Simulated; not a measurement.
# Li5O6C, a composed functional: a self-consistent calculation at fixed positions

Program: an electronic-structure code (development build), plane waves with its own PAW datasets. The cell is a known structure type with other elements put in, at an estimated volume. It was generated, and needn't be a real material.

## Input

Lengths are in Å, energies in eV and positions fractional. Keys for the starting density, mixing and convergence are left out.

```yaml
crystal:
  lattice:
    - [2.503866, 4.313919, 0.0]
    - [2.503866, -4.313919, 0.0]
    - [1.719244, 0.0, -4.662728]
  atoms:
    - { symbol: Li, position: [0.6686, 0.3314, 0.0] }
    - { symbol: Li, position: [0.3314, 0.6686, 0.0] }
    - { symbol: Li, position: [0.8238, 0.1762, 0.5] }
    - { symbol: Li, position: [0.1762, 0.8238, 0.5] }
    - { symbol: O, position: [0.6184, 0.9228, 0.2361] }
    - { symbol: O, position: [0.0772, 0.3816, 0.7639] }
    - { symbol: O, position: [0.3816, 0.0772, 0.7639] }
    - { symbol: O, position: [0.9228, 0.6184, 0.2361] }
    - { symbol: O, position: [0.7756, 0.7756, 0.7723] }
    - { symbol: O, position: [0.2244, 0.2244, 0.2277] }
    - { symbol: Li, position: [0.5, 0.5, 0.5] }
    - { symbol: C, position: [0.0, 0.0, 0.0] }
kpoints:
  mp_grid: { grid: [4, 4, 4], shift: [0.5, 0.5, 0.0] }
magnetization:
  spin_polarized: false
scf:
  occupations: { method: fermi_dirac }
  lower_state_search: "off"
hamiltonian:
  pseudopotentials: { kind: paw }
  xc: { exchange: r2scan, correlation: pbesol }
basis:
  ecutwfc: 500
```

## Result

- Free energy: -4693.0092 eV per cell, -391.0841 eV per atom (its zero depends on the PAW datasets)
- Energy extrapolated to zero smearing: -4692.8206 eV per cell
- Valence electrons: 55
- k-points at the start of the run: 22
- Spin: not polarised

Electrons near each atom are the smooth valence density's integral over a sphere (radii in Å: Li 1.40, O 0.95, C 1.06). The spheres may overlap, only waves up to 11 Å⁻¹ are summed, and the values aren't ionic charges.

| Atom | Electrons |
|---|---|
| Li 1 | 3.59 |
| Li 2 | 3.59 |
| Li 3 | 3.45 |
| Li 4 | 3.45 |
| O 5 | 5.53 |
| O 6 | 5.53 |
| O 7 | 5.53 |
| O 8 | 5.53 |
| O 9 | 5.50 |
| O 10 | 5.50 |
| Li 11 | 3.52 |
| C 12 | 3.16 |

Long-wave Fourier components of the smooth valence density, as its integral over the cell times exp(-iG·r), in electrons:

| h k l | d, Å | Re | Im |
|---|---|---|---|
| 0 0 1 | 4.663 | 3.96 | 0.00 |
| 1 -1 0 | 4.314 | 3.35 | 0.00 |
| 0 1 0 | 4.126 | 3.43 | 0.00 |
| 1 0 0 | 4.126 | 3.43 | 0.00 |
| 0 1 1 | 3.697 | 2.53 | 0.00 |
| 1 0 1 | 3.697 | 2.53 | 0.00 |
| 1 -1 1 | 3.167 | 1.07 | 0.00 |
| 1 -1 -1 | 3.167 | 1.07 | 0.00 |
| 0 1 -1 | 2.708 | -1.03 | 0.00 |
| 1 0 -1 | 2.708 | -1.03 | 0.00 |
| 1 1 1 | 2.469 | -1.03 | 0.00 |
| 1 -2 0 | 2.453 | -0.88 | 0.00 |
| 2 -1 0 | 2.453 | -0.88 | 0.00 |
| 0 1 2 | 2.360 | -3.22 | 0.00 |

This state isn't known to be the ground state.
